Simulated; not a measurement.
# P2Ag2K4, a composed functional: a self-consistent calculation at fixed positions

Program: an electronic-structure code (development build), plane waves with its own PAW datasets. The cell is strained, with displaced atoms. It was generated, and needn't be a real material.

## Input

Lengths are in Å, energies in eV and positions fractional. Keys for the starting density, mixing and convergence are left out.

```yaml
crystal:
  lattice:
    - [4.917972, 3.940358, 0.205738]
    - [4.793075, -3.781064, -0.12233]
    - [-0.050693, -0.254302, -6.18425]
  atoms:
    - { symbol: P, position: [0.246186, 0.751103, 0.752067] }
    - { symbol: P, position: [0.755472, 0.246738, 0.238893] }
    - { symbol: Ag, position: [0.499467, 0.50906, 0.999621] }
    - { symbol: Ag, position: [0.491043, 0.506806, 0.511258] }
    - { symbol: K, position: [0.673849, 0.970967, 0.741219] }
    - { symbol: K, position: [0.307364, 0.0222, 0.250771] }
    - { symbol: K, position: [0.97502, 0.671727, 0.244995] }
    - { symbol: K, position: [0.016839, 0.30532, 0.751297] }
kpoints:
  mp_grid: { grid: [2, 2, 2], shift: [0, 0, 0] }
magnetization:
  spin_polarized: false
scf:
  occupations: { method: cold, width: 0.0103 }
hamiltonian:
  pseudopotentials: { kind: paw }
  xc: { preset: r2scan0, exx: 0.256 }
basis:
  ecutwfc: 500
```

## Result

The hybrid ran on the mesh above. Its free energy and density were then corrected to a 3×3×3 mesh, by adding the change that an r2SCAN run showed between the two meshes.

- Free energy: -22897.3630 eV per cell, -2862.1704 eV per atom (its zero depends on the PAW datasets)
- Valence electrons: 84
- k-points at the start of the run: 8
- Spin: not polarised

Electrons near each atom are the smooth valence density's integral over a sphere (radii in Å: P 1.39, Ag 1.40, K 1.40). The spheres may overlap, only waves up to 11 Å⁻¹ are summed, and the values aren't ionic charges.

| Atom | Electrons |
|---|---|
| P 1 | 4.49 |
| P 2 | 4.40 |
| Ag 3 | 18.26 |
| Ag 4 | 18.07 |
| K 5 | 7.84 |
| K 6 | 7.84 |
| K 7 | 7.84 |
| K 8 | 7.84 |

Long-wave Fourier components of the smooth valence density, as the integral over the cell of the density times exp(-iG·r), in electrons:

| h k l | d, Å | Re | Im |
|---|---|---|---|
| 0 0 1 | 6.167 | 0.22 | 1.23 |
| 1 0 0 | 6.127 | -25.1 | -0.98 |
| 0 1 0 | 5.941 | -25.2 | 1.56 |
| 1 1 0 | 4.853 | 24.9 | -1.94 |
| 1 0 -1 | 4.520 | 3.70 | 2.60 |
| 0 1 1 | 4.402 | 2.51 | -0.27 |
| 1 0 1 | 4.191 | -3.15 | -1.05 |
| 0 1 -1 | 4.166 | -3.68 | 0.48 |
| 1 -1 0 | 3.849 | 16.8 | 2.46 |
| 1 1 -1 | 3.842 | 0.19 | -2.39 |
| 1 1 1 | 3.787 | 0.35 | 0.16 |
| 1 -1 -1 | 3.394 | 21.1 | -2.00 |
| 1 -1 1 | 3.150 | -20.2 | 0.17 |
| 0 0 2 | 3.084 | 1.25 | -2.74 |

This state isn't known to be the ground state.
